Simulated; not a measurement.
# Li4C4Rh, PBE0: a self-consistent calculation at fixed positions

Program: an electronic-structure code (development build), plane waves with its own PAW datasets. The cell is a known structure type with other elements put in, at an estimated volume. It was generated, and needn't be a real material.

## Input

Lengths are in Å, energies in eV and positions fractional. Keys for the starting density, mixing and convergence are left out.

```yaml
crystal:
  lattice:
    - [0.0, 0.0, 4.130704]
    - [3.18264, -3.18264, 2.065352]
    - [3.18264, 3.18264, -2.065352]
  atoms:
    - { symbol: Li, position: [0.211, 0.184, 0.606] }
    - { symbol: Li, position: [0.395, 0.394, 0.184] }
    - { symbol: Li, position: [0.789, 0.816, 0.394] }
    - { symbol: Li, position: [0.605, 0.606, 0.816] }
    - { symbol: C, position: [0.292, 0.774, 0.358] }
    - { symbol: C, position: [0.066, 0.642, 0.774] }
    - { symbol: C, position: [0.708, 0.226, 0.642] }
    - { symbol: C, position: [0.934, 0.358, 0.226] }
    - { symbol: Rh, position: [0.0, 0.0, 0.0] }
kpoints:
  mp_grid: { grid: [3, 2, 2], shift: [0, 0, 0] }
magnetization:
  spin_polarized: false
scf:
  occupations: { method: fermi_dirac }
hamiltonian:
  pseudopotentials: { kind: paw }
  xc: pbe0
basis:
  ecutwfc: 420
```

## Result

The hybrid ran on the mesh above. Its free energy and density were then corrected to a 5×4×4 mesh, by adding the change that a PBE run showed between the two meshes.

- Free energy: -8212.9653 eV per cell, -912.5517 eV per atom (its zero depends on the PAW datasets)
- Valence electrons: 45
- k-points at the start of the run: 8
- Spin: not polarised

Electrons near each atom are the smooth valence density's integral over a sphere (radii in Å: Li 1.40, C 1.06, Rh 1.40). The spheres may overlap, only waves up to 11 Å⁻¹ are summed, and the values aren't ionic charges.

| Atom | Electrons |
|---|---|
| Li 1 | 3.77 |
| Li 2 | 3.78 |
| Li 3 | 3.77 |
| Li 4 | 3.78 |
| C 5 | 3.58 |
| C 6 | 3.57 |
| C 7 | 3.58 |
| C 8 | 3.57 |
| Rh 9 | 17.29 |

Long-wave Fourier components of the smooth valence density, as its integral over the cell times exp(-iG·r), in electrons:

| h k l | d, Å | Re | Im |
|---|---|---|---|
| 0 0 1 | 4.501 | 8.69 | 0.00 |
| 0 1 0 | 4.501 | 8.71 | 0.00 |
| 1 0 0 | 3.465 | 13.0 | 0.00 |
| 1 0 -1 | 3.465 | 13.0 | 0.00 |
| 1 1 0 | 3.465 | 13.0 | 0.00 |
| 1 1 -1 | 3.465 | 13.0 | 0.00 |
| 0 1 1 | 3.183 | 7.78 | 0.00 |
| 0 1 -1 | 3.183 | 7.75 | 0.00 |
| 1 0 1 | 2.344 | 6.59 | 0.00 |
| 1 0 -2 | 2.344 | 8.75 | 0.00 |
| 1 1 1 | 2.344 | 8.75 | 0.00 |
| 1 1 -2 | 2.344 | 6.63 | 0.00 |
| 1 2 0 | 2.344 | 6.62 | 0.00 |
| 1 2 -1 | 2.344 | 8.75 | 0.00 |

This state isn't known to be the ground state.
